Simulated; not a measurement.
# Ta2P2, a composed functional: a self-consistent calculation at fixed positions

Program: an electronic-structure code (development build), plane waves with its own PAW datasets. The cell is disordered. It was generated, and needn't be a real material.

## Input

Lengths are in Å, energies in eV and positions fractional. Keys for the starting density, mixing and convergence are left out.

```yaml
crystal:
  lattice:
    - [3.959962, 0.354526, 0.440224]
    - [0.860105, 4.358473, -0.459577]
    - [-0.430698, -0.448877, 4.171068]
  atoms:
    - { symbol: Ta, position: [0.062936, 0.014634, 0.907192] }
    - { symbol: Ta, position: [0.584998, 0.936849, 0.386701] }
    - { symbol: P, position: [0.455277, 0.414593, 0.938863] }
    - { symbol: P, position: [0.866328, 0.405043, 0.537342] }
kpoints:
  mp_grid: { grid: [5, 4, 5], shift: [0.0, 0.5, 0.0] }
magnetization:
  spin_polarized: false
scf:
  occupations: { method: fermi_dirac }
  lower_state_search: "off"
hamiltonian:
  pseudopotentials: { kind: paw }
  xc: { exchange: r2scan, correlation: pbesol }
basis:
  ecutwfc: 500
```

## Result

- Free energy: -21435.3577 eV per cell, -5358.8394 eV per atom (its zero depends on the PAW datasets)
- Energy extrapolated to zero smearing: -21435.3073 eV per cell
- Valence electrons: 36
- k-points at the start of the run: 50
- Spin: not polarised

Electrons near each atom are the smooth valence density's integral over a sphere (radii in Å: Ta 1.40, P 1.39). The spheres may overlap, only waves up to 11 Å⁻¹ are summed, and the values aren't ionic charges.

| Atom | Electrons |
|---|---|
| Ta 1 | 11.26 |
| Ta 2 | 11.21 |
| P 3 | 4.77 |
| P 4 | 4.82 |

Long-wave Fourier components of the smooth valence density, as its integral over the cell times exp(-iG·r), in electrons:

| h k l | d, Å | Re | Im |
|---|---|---|---|
| 0 1 0 | 4.187 | 12.2 | -0.58 |
| 0 0 1 | 4.101 | 0.54 | 0.86 |
| 1 0 0 | 3.849 | -0.23 | 2.30 |
| 0 1 -1 | 3.346 | -1.95 | -1.11 |
| 1 1 0 | 3.320 | 0.45 | -3.00 |
| 1 0 1 | 2.897 | 9.69 | 0.23 |
| 1 1 -1 | 2.764 | 7.83 | -7.52 |
| 1 0 -1 | 2.723 | 3.01 | -11.4 |
| 0 1 1 | 2.638 | 2.87 | -2.98 |
| 1 -1 0 | 2.513 | 1.82 | 2.16 |
| 1 1 1 | 2.429 | 9.71 | 4.84 |
| 1 -1 1 | 2.339 | 10.5 | 0.43 |
| 1 2 0 | 2.094 | -0.76 | -3.11 |
| 0 2 0 | 2.093 | 6.85 | 2.70 |

This state isn't known to be the ground state.
